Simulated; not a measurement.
# Ga2Zn2Na4, r2SCAN: a self-consistent calculation at fixed positions

Program: an electronic-structure code (development build), plane waves with its own PAW datasets. The cell is a known structure type with other elements put in, then strained and with its atoms displaced. It was generated, and needn't be a real material.

## Input

Lengths are in Å, energies in eV and positions fractional. Keys for the starting density, mixing and convergence are left out.

```yaml
crystal:
  lattice:
    - [4.727018, 3.800149, -0.188337]
    - [4.62625, -3.67531, -0.049434]
    - [0.142271, 0.102967, -5.320654]
  atoms:
    - { symbol: Ga, position: [0.791729, 0.230899, 0.762881] }
    - { symbol: Ga, position: [0.195344, 0.724442, 0.219815] }
    - { symbol: Zn, position: [0.469197, 0.507072, 0.983807] }
    - { symbol: Zn, position: [0.486375, 0.510904, 0.470422] }
    - { symbol: Na, position: [0.263186, 0.070985, 0.729254] }
    - { symbol: Na, position: [0.684659, 0.985288, 0.262049] }
    - { symbol: Na, position: [0.003787, 0.337208, 0.27813] }
    - { symbol: Na, position: [0.982987, 0.661495, 0.76896] }
kpoints:
  mp_grid: { grid: [3, 3, 4], shift: [0.5, 0.0, 0.5] }
magnetization:
  spin_polarized: false
scf:
  occupations: { method: fermi_dirac }
  lower_state_search: "off"
hamiltonian:
  pseudopotentials: { kind: paw }
  xc: r2scan
basis:
  ecutwfc: 500
```

## Result

- Free energy: -20185.9328 eV per cell, -2523.2416 eV per atom (its zero depends on the PAW datasets)
- Energy extrapolated to zero smearing: -20185.8655 eV per cell
- Valence electrons: 86
- k-points at the start of the run: 18
- Spin: not polarised

Electrons near each atom are the smooth valence density's integral over a sphere (radii in Å: Ga 1.40, Zn 1.40, Na 1.40). The spheres may overlap, only waves up to 11 Å⁻¹ are summed, and the values aren't ionic charges.

| Atom | Electrons |
|---|---|
| Ga 1 | 11.95 |
| Ga 2 | 12.16 |
| Zn 3 | 11.40 |
| Zn 4 | 11.22 |
| Na 5 | 8.24 |
| Na 6 | 8.25 |
| Na 7 | 8.31 |
| Na 8 | 8.32 |

Long-wave Fourier components of the smooth valence density, as its integral over the cell times exp(-iG·r), in electrons:

| h k l | d, Å | Re | Im |
|---|---|---|---|
| 1 0 0 | 5.907 | -2.10 | -2.68 |
| 0 1 0 | 5.763 | -15.1 | -1.59 |
| 0 0 1 | 5.313 | 1.14 | -0.69 |
| 1 1 0 | 4.671 | 24.5 | 5.18 |
| 1 0 1 | 4.077 | -5.97 | 0.88 |
| 0 1 1 | 3.912 | 10.3 | 5.94 |
| 0 1 -1 | 3.900 | -13.4 | 0.20 |
| 1 0 -1 | 3.834 | 7.23 | -3.89 |
| 1 -1 0 | 3.735 | -7.44 | 5.48 |
| 1 1 1 | 3.601 | 10.2 | 3.84 |
| 1 1 -1 | 3.422 | -3.54 | 4.20 |
| 1 -1 1 | 3.110 | 17.0 | 3.85 |
| 1 -1 -1 | 3.004 | -21.5 | -5.21 |
| 2 0 0 | 2.954 | 3.39 | 0.75 |

This state isn't known to be the ground state.
